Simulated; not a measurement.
# Pt4Na2, r2SCAN: a self-consistent calculation at fixed positions

Program: an electronic-structure code (development build), plane waves with its own PAW datasets. The cell is a crystal's, with a point defect. It was generated, and needn't be a real material.

## Input

Lengths are in Å, energies in eV and positions fractional. Keys for the starting density, mixing and convergence are left out.

```yaml
crystal:
  lattice:
    - [-0.01954, 3.638496, 3.585186]
    - [3.624445, -0.001376, 3.567021]
    - [3.626329, 3.622215, -0.003259]
  atoms:
    - { symbol: Pt, position: [0.505867, 0.512391, 0.505801] }
    - { symbol: Na, position: [0.010042, 0.498368, 0.497722] }
    - { symbol: Pt, position: [0.516656, 0.500535, 0.9914] }
    - { symbol: Pt, position: [0.511405, 0.007651, 0.491186] }
    - { symbol: Na, position: [0.108216, 0.119694, 0.137039] }
    - { symbol: Pt, position: [0.86783, 0.89621, 0.891463] }
kpoints:
  mp_grid: { grid: [4, 4, 4], shift: [0.0, 0.0, 0.5] }
magnetization:
  spin_polarized: false
scf:
  occupations: { method: fermi_dirac }
  lower_state_search: "off"
hamiltonian:
  pseudopotentials: { kind: paw }
  xc: r2scan
basis:
  ecutwfc: 500
```

## Result

- Free energy: -53123.5965 eV per cell, -8853.9327 eV per atom (its zero depends on the PAW datasets)
- Energy extrapolated to zero smearing: -53123.5089 eV per cell
- Valence electrons: 90
- k-points at the start of the run: 32
- Spin: not polarised

Electrons near each atom are the smooth valence density's integral over a sphere (radii in Å: Pt 1.40, Na 1.40). The spheres may overlap, only waves up to 11 Å⁻¹ are summed, and the values aren't ionic charges.

| Atom | Electrons |
|---|---|
| Pt 1 | 17.27 |
| Na 2 | 9.05 |
| Pt 3 | 17.27 |
| Pt 4 | 17.28 |
| Na 5 | 8.51 |
| Pt 6 | 16.81 |

Long-wave Fourier components of the smooth valence density, as its integral over the cell times exp(-iG·r), in electrons:

| h k l | d, Å | Re | Im |
|---|---|---|---|
| 1 0 0 | 4.194 | -18.5 | 7.90 |
| 0 0 1 | 4.169 | -5.64 | 3.35 |
| 0 1 0 | 4.166 | -4.80 | 3.59 |
| 1 1 1 | 4.164 | 8.68 | 5.92 |
| 0 1 1 | 3.635 | -2.84 | 3.17 |
| 1 0 1 | 3.631 | 6.40 | 5.35 |
| 1 1 0 | 3.578 | 7.41 | 4.52 |
| 1 -1 0 | 2.575 | 18.3 | 2.20 |
| 1 1 2 | 2.563 | -12.1 | 1.27 |
| 1 0 -1 | 2.557 | 18.2 | 3.22 |
| 2 1 1 | 2.554 | -18.1 | 0.68 |
| 0 1 -1 | 2.543 | 12.3 | 1.47 |
| 1 2 1 | 2.542 | -12.0 | -0.10 |
| 1 -1 -1 | 2.196 | 22.8 | -1.88 |

This state isn't known to be the ground state.
